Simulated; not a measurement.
# Tm2O4K2, BLYP: a self-consistent calculation at fixed positions

Program: an electronic-structure code (development build), plane waves with its own PAW datasets. The cell is a known structure type with other elements put in, at an estimated volume. It was generated, and needn't be a real material.

## Input

Lengths are in Å, energies in eV and positions fractional. Keys for the starting density, mixing and convergence are left out.

```yaml
crystal:
  lattice:
    - [3.3584, -1.938971, 6.276782]
    - [-1.6792, 2.908462, 0.0]
    - [3.3584, 1.938971, -6.276782]
  atoms:
    - { symbol: Tm, position: [0.0, 0.0, 0.5] }
    - { symbol: Tm, position: [0.5, 0.0, 0.0] }
    - { symbol: O, position: [0.446, 0.446, 0.777] }
    - { symbol: O, position: [0.946, 0.446, 0.277] }
    - { symbol: O, position: [0.054, 0.554, 0.723] }
    - { symbol: O, position: [0.554, 0.554, 0.223] }
    - { symbol: K, position: [0.0, 0.0, 0.0] }
    - { symbol: K, position: [0.5, 0.0, 0.5] }
kpoints:
  mp_grid: { grid: [4, 6, 3], shift: [0.0, 0.0, 0.5] }
magnetization:
  spin_polarized: true
  magnetic_field: 57.32
scf:
  occupations: { method: fermi_dirac }
hamiltonian:
  pseudopotentials: { kind: paw }
  xc: blyp
basis:
  ecutwfc: 420
```

## Result

- Free energy: -31244.1291 eV per cell, -3905.5161 eV per atom (its zero depends on the PAW datasets)
- Energy extrapolated to zero smearing: -31244.0435 eV per cell
- Valence electrons: 88
- k-points at the start of the run: 38 (the crystal's symmetry wasn't imposed)
- Spin: collinear
- Total spin moment of the cell: about 4.0 μB

Electrons near each atom are the smooth valence density's integral over a sphere (radii in Å: Tm 1.40, O 0.95, K 1.40). The spheres may overlap, only waves up to 11 Å⁻¹ are summed, and the values aren't ionic charges. The spin moments are the program's own, from other spheres that don't overlap.

| Atom | Electrons | Spin moment, μB |
|---|---|---|
| Tm 1 | 21.19 | 1.83 |
| Tm 2 | 21.19 | 1.84 |
| O 3 | 5.73 | 0.07 |
| O 4 | 5.73 | 0.06 |
| O 5 | 5.73 | 0.06 |
| O 6 | 5.73 | 0.07 |
| K 7 | 7.95 | 0.00 |
| K 8 | 7.95 | 0.00 |

Long-wave Fourier components of the smooth valence density, as its integral over the cell times exp(-iG·r), in electrons:

| h k l | d, Å | Re | Im |
|---|---|---|---|
| 1 0 -1 | 6.277 | -37.3 | 0.00 |
| 2 0 -2 | 3.138 | 32.5 | 0.00 |
| 1 -1 -1 | 2.874 | -17.8 | 0.00 |
| 1 0 1 | 2.874 | -17.8 | 0.00 |
| 1 -1 1 | 2.874 | -17.8 | 0.00 |
| 0 1 0 | 2.779 | 22.9 | 0.00 |
| 0 0 2 | 2.779 | 22.9 | 0.00 |
| 2 -1 0 | 2.779 | 22.9 | 0.00 |
| 2 -1 -2 | 2.474 | 48.3 | 0.00 |
| 2 0 0 | 2.474 | 48.3 | 0.00 |
| 0 1 -2 | 2.474 | 48.3 | 0.00 |
| 1 1 -1 | 2.302 | -7.84 | 0.00 |
| 1 0 -3 | 2.302 | -7.83 | 0.00 |
| 3 -1 -1 | 2.302 | -7.84 | 0.00 |

This state isn't known to be the ground state. An open f shell has many self-consistent states, and a run often ends in a higher one.
